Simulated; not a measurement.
# BiBa2Sb2, a composed functional: a self-consistent calculation at fixed positions

Program: an electronic-structure code (development build), plane waves with its own PAW datasets. The cell is strained, with displaced atoms. It was generated, and needn't be a real material.

## Input

Lengths are in Å, energies in eV and positions fractional. Keys for the starting density, mixing and convergence are left out.

```yaml
crystal:
  lattice:
    - [-2.51224, 3.943434, 4.733614]
    - [4.89766, -0.053058, -0.020321]
    - [2.427308, 4.014114, -4.829703]
  atoms:
    - { symbol: Bi, position: [0.014602, 0.033655, 0.972389] }
    - { symbol: Ba, position: [0.717274, 0.167574, 0.300126] }
    - { symbol: Ba, position: [0.232776, 0.785888, 0.723152] }
    - { symbol: Sb, position: [0.683799, 0.470696, 0.658732] }
    - { symbol: Sb, position: [0.269467, 0.486261, 0.314091] }
kpoints:
  mp_grid: { grid: [2, 3, 2], shift: [0, 0, 0] }
magnetization:
  spin_polarized: false
scf:
  occupations: { method: fermi_dirac }
hamiltonian:
  pseudopotentials: { kind: paw }
  xc:
    exchange: pbe
    correlation: pbe
    exx: { coeff: 0.434, omega: 0.136 }
basis:
  ecutwfc: 420
```

## Result

The hybrid ran on the mesh above. Its free energy and density were then corrected to a 3×4×3 mesh, by adding the change that a PBE run showed between the two meshes.

- Free energy: -37307.0818 eV per cell, -7461.4164 eV per atom (its zero depends on the PAW datasets)
- Valence electrons: 65
- k-points at the start of the run: 8
- Spin: not polarised

Electrons near each atom are the smooth valence density's integral over a sphere (radii in Å: Bi 1.40, Ba 1.40, Sb 1.40). The spheres may overlap, only waves up to 11 Å⁻¹ are summed, and the values aren't ionic charges.

| Atom | Electrons |
|---|---|
| Bi 1 | 12.79 |
| Ba 2 | 7.36 |
| Ba 3 | 7.38 |
| Sb 4 | 13.13 |
| Sb 5 | 13.08 |

Long-wave Fourier components of the smooth valence density, as its integral over the cell times exp(-iG·r), in electrons:

| h k l | d, Å | Re | Im |
|---|---|---|---|
| 0 0 1 | 6.186 | -3.26 | 1.44 |
| 1 0 0 | 6.035 | 5.02 | -2.23 |
| 1 0 -1 | 4.770 | 22.6 | -4.23 |
| 1 -1 -1 | 4.372 | -12.2 | 0.98 |
| 0 1 0 | 4.341 | -7.99 | -4.73 |
| 1 -1 0 | 4.211 | 5.12 | 1.19 |
| 0 1 1 | 4.130 | 11.1 | 1.31 |
| 1 0 1 | 3.977 | 4.73 | -2.04 |
| 0 1 -1 | 3.166 | 21.5 | -1.35 |
| 1 -1 -2 | 3.155 | 27.8 | -2.75 |
| 2 -1 -1 | 3.148 | 15.3 | 0.59 |
| 0 0 2 | 3.093 | -8.75 | 1.92 |
| 1 1 0 | 3.091 | 19.3 | 1.09 |
| 2 0 0 | 3.018 | -13.4 | -8.00 |

This state isn't known to be the ground state.
